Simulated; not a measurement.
# Tm4S6, revPBE: a self-consistent calculation at fixed positions

Program: an electronic-structure code (development build), plane waves with its own PAW datasets. The cell is a slab in vacuum. It was generated, and needn't be a real material.

## Input

Lengths are in Å, energies in eV and positions fractional. Keys for the starting density, mixing and convergence are left out.

```yaml
crystal:
  lattice:
    - [7.24481, 0.0, 0.0]
    - [0.06087, 6.840176, 0.0]
    - [0.0, 0.0, 19.93036477]
  atoms:
    - { symbol: Tm, position: [0.749149, 0.004734, 0.54645865] }
    - { symbol: Tm, position: [0.297817, 0.001992, 0.45049033] }
    - { symbol: Tm, position: [0.827316, 0.495823, 0.4486056] }
    - { symbol: Tm, position: [0.237637, 0.510445, 0.5475942] }
    - { symbol: S, position: [0.392799, 0.842851, 0.57298215] }
    - { symbol: S, position: [0.662475, 0.843348, 0.4289323] }
    - { symbol: S, position: [0.545297, 0.310907, 0.49953113] }
    - { symbol: S, position: [0.145948, 0.646031, 0.42648492] }
    - { symbol: S, position: [0.907282, 0.659235, 0.57351508] }
    - { symbol: S, position: [0.027331, 0.207131, 0.50380994] }
kpoints:
  mp_grid: { grid: [3, 3, 1], shift: [0.5, 0.5, 0.0] }
magnetization:
  spin_polarized: false
scf:
  occupations: { method: fermi_dirac }
  lower_state_search: "off"
hamiltonian:
  pseudopotentials: { kind: paw }
  xc: revpbe
efield:
  axis: 3
  dipole_correction: true
basis:
  ecutwfc: 420
```

## Result

- Free energy: -57120.7083 eV per cell, -5712.0708 eV per atom (its zero depends on the PAW datasets)
- Energy extrapolated to zero smearing: -57119.8944 eV per cell
- Valence electrons: 128
- k-points at the start of the run: 5
- Spin: not polarised

Electrons near each atom are the smooth valence density's integral over a sphere (radii in Å: Tm 1.40, S 1.32). The spheres may overlap, only waves up to 11 Å⁻¹ are summed, and the values aren't ionic charges.

| Atom | Electrons |
|---|---|
| Tm 1 | 20.84 |
| Tm 2 | 20.78 |
| Tm 3 | 20.88 |
| Tm 4 | 20.86 |
| S 5 | 5.27 |
| S 6 | 5.27 |
| S 7 | 5.38 |
| S 8 | 5.35 |
| S 9 | 5.29 |
| S 10 | 5.48 |

Long-wave Fourier components of the smooth valence density, as its integral over the cell times exp(-iG·r), in electrons:

| h k l | d, Å | Re | Im |
|---|---|---|---|
| 0 0 1 | 19.930 | -120 | -0.72 |
| 0 0 2 | 9.965 | 96.8 | 1.21 |
| 1 0 0 | 7.245 | 5.97 | -0.90 |
| 0 1 0 | 6.840 | -0.80 | 7.80 |
| 1 0 1 | 6.809 | -5.37 | 0.12 |
| 1 0 -1 | 6.809 | -5.70 | 1.51 |
| 0 0 3 | 6.644 | -65.2 | -1.28 |
| 0 1 1 | 6.470 | 0.10 | -5.43 |
| 0 1 -1 | 6.470 | 1.12 | -6.10 |
| 1 0 2 | 5.860 | 4.11 | 0.65 |
| 1 0 -2 | 5.860 | 4.56 | -1.84 |
| 0 1 2 | 5.639 | 0.78 | -0.04 |
| 0 1 -2 | 5.639 | -1.03 | 1.06 |
| 1 1 0 | 4.996 | -18.2 | 3.93 |

This state isn't known to be the ground state.
